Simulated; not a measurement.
# Si2OTl2Bi2, a composed functional: a self-consistent calculation at fixed positions

Program: an electronic-structure code (development build), plane waves with its own PAW datasets. The cell is a known structure type with other elements put in, at an estimated volume. It was generated, and needn't be a real material.

## Input

Lengths are in Å, energies in eV and positions fractional. Keys for the starting density, mixing and convergence are left out.

```yaml
crystal:
  lattice:
    - [2.758377, 4.777646, 0.0]
    - [-2.758377, 4.777646, 0.0]
    - [0.0, 0.0, 7.43733]
  atoms:
    - { symbol: Si, position: [0.0, 0.0, 0.28] }
    - { symbol: Si, position: [0.0, 0.0, 0.72] }
    - { symbol: O, position: [0.0, 0.0, 0.5] }
    - { symbol: Tl, position: [0.3333, 0.3334, 0.5] }
    - { symbol: Tl, position: [0.6667, 0.6666, 0.5] }
    - { symbol: Bi, position: [0.3333, 0.3334, 0.0] }
    - { symbol: Bi, position: [0.6667, 0.6666, 0.0] }
kpoints:
  mp_grid: { grid: [2, 2, 2], shift: [0, 0, 0] }
magnetization:
  spin_polarized: false
scf:
  occupations: { method: fermi_dirac }
hamiltonian:
  pseudopotentials: { kind: paw }
  xc: { exchange: pbe, correlation: pbe, exx: { coeff: 0.131 } }
basis:
  ecutwfc: 420
```

## Result

The hybrid ran on the mesh above. Its free energy and density were then corrected to a 4×4×3 mesh, by adding the change that a PBE run showed between the two meshes.

- Free energy: -49518.5786 eV per cell, -7074.0827 eV per atom (its zero depends on the PAW datasets)
- Valence electrons: 70
- k-points at the start of the run: 6
- Spin: not polarised

Electrons near each atom are the smooth valence density's integral over a sphere (radii in Å: Si 1.40, O 0.95, Tl 1.40, Bi 1.40). The spheres may overlap, only waves up to 11 Å⁻¹ are summed, and the values aren't ionic charges.

| Atom | Electrons |
|---|---|
| Si 1 | 3.73 |
| Si 2 | 3.73 |
| O 3 | 5.95 |
| Tl 4 | 11.22 |
| Tl 5 | 11.22 |
| Bi 6 | 12.71 |
| Bi 7 | 12.71 |

Long-wave Fourier components of the smooth valence density, as its integral over the cell times exp(-iG·r), in electrons:

| h k l | d, Å | Re | Im |
|---|---|---|---|
| 0 0 1 | 7.437 | -3.32 | 0.00 |
| 0 1 0 | 4.778 | -11.2 | 0.00 |
| 1 1 0 | 4.778 | -11.2 | 0.00 |
| 1 0 0 | 4.778 | -11.2 | 0.00 |
| 0 1 1 | 4.020 | -6.96 | 0.00 |
| 0 1 -1 | 4.020 | -6.96 | 0.00 |
| 1 1 1 | 4.020 | -6.96 | 0.00 |
| 1 1 -1 | 4.020 | -6.96 | 0.00 |
| 1 0 1 | 4.020 | -6.96 | 0.00 |
| 1 0 -1 | 4.020 | -6.96 | 0.00 |
| 0 0 2 | 3.719 | 37.7 | 0.00 |
| 0 1 2 | 2.934 | -11.7 | 0.00 |
| 0 1 -2 | 2.934 | -11.7 | 0.00 |
| 1 0 2 | 2.934 | -11.7 | 0.00 |

This state isn't known to be the ground state.
